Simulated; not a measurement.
# Sc3Cd, PBE: a self-consistent calculation at fixed positions

Program: an electronic-structure code (development build), plane waves with its own PAW datasets. The cell is a known structure type with other elements put in, then strained and with its atoms displaced. It was generated, and needn't be a real material.

## Input

Lengths are in Å, energies in eV and positions fractional. Keys for the starting density, mixing and convergence are left out.

```yaml
crystal:
  lattice:
    - [0.000101, 3.679465, 3.74693]
    - [3.687496, 0.017195, 3.729836]
    - [3.655757, 3.630631, 0.048935]
  atoms:
    - { symbol: Sc, position: [0.558472, 0.441257, 0.558052] }
    - { symbol: Sc, position: [0.221275, 0.198294, 0.272675] }
    - { symbol: Sc, position: [0.714334, 0.746605, 0.791568] }
    - { symbol: Cd, position: [0.026321, 0.968698, 0.011203] }
kpoints:
  mp_grid: { grid: [4, 4, 4], shift: [0.5, 0.0, 0.5] }
magnetization:
  spin_polarized: false
scf:
  occupations: { method: fermi_dirac }
  lower_state_search: "off"
hamiltonian:
  pseudopotentials: { kind: paw }
  xc: pbe
basis:
  ecutwfc: 420
```

## Result

- Free energy: -14661.5730 eV per cell, -3665.3932 eV per atom (its zero depends on the PAW datasets)
- Energy extrapolated to zero smearing: -14661.4534 eV per cell
- Valence electrons: 53
- k-points at the start of the run: 32
- Spin: not polarised

Electrons near each atom are the smooth valence density's integral over a sphere (radii in Å: Sc 1.40, Cd 1.40). The spheres may overlap, only waves up to 11 Å⁻¹ are summed, and the values aren't ionic charges.

| Atom | Electrons |
|---|---|
| Sc 1 | 9.52 |
| Sc 2 | 9.45 |
| Sc 3 | 9.44 |
| Cd 4 | 18.79 |

Long-wave Fourier components of the smooth valence density, as its integral over the cell times exp(-iG·r), in electrons:

| h k l | d, Å | Re | Im |
|---|---|---|---|
| 1 0 0 | 4.271 | 8.20 | 0.17 |
| 1 1 1 | 4.271 | 5.71 | 1.71 |
| 0 1 0 | 4.245 | 10.9 | 0.68 |
| 0 0 1 | 4.196 | 9.61 | 1.51 |
| 1 1 0 | 3.713 | 9.04 | -4.89 |
| 0 1 1 | 3.671 | 8.09 | 2.38 |
| 1 0 1 | 3.646 | 5.56 | -8.45 |
| 2 1 1 | 2.625 | 26.2 | -2.21 |
| 1 2 1 | 2.622 | 27.3 | 5.51 |
| 1 0 -1 | 2.599 | 27.5 | 3.15 |
| 1 -1 0 | 2.598 | 26.1 | -7.63 |
| 0 1 -1 | 2.579 | 25.7 | 10.8 |
| 1 1 2 | 2.576 | 26.5 | -5.26 |
| 2 2 1 | 2.248 | 8.55 | 3.11 |

This state isn't known to be the ground state.
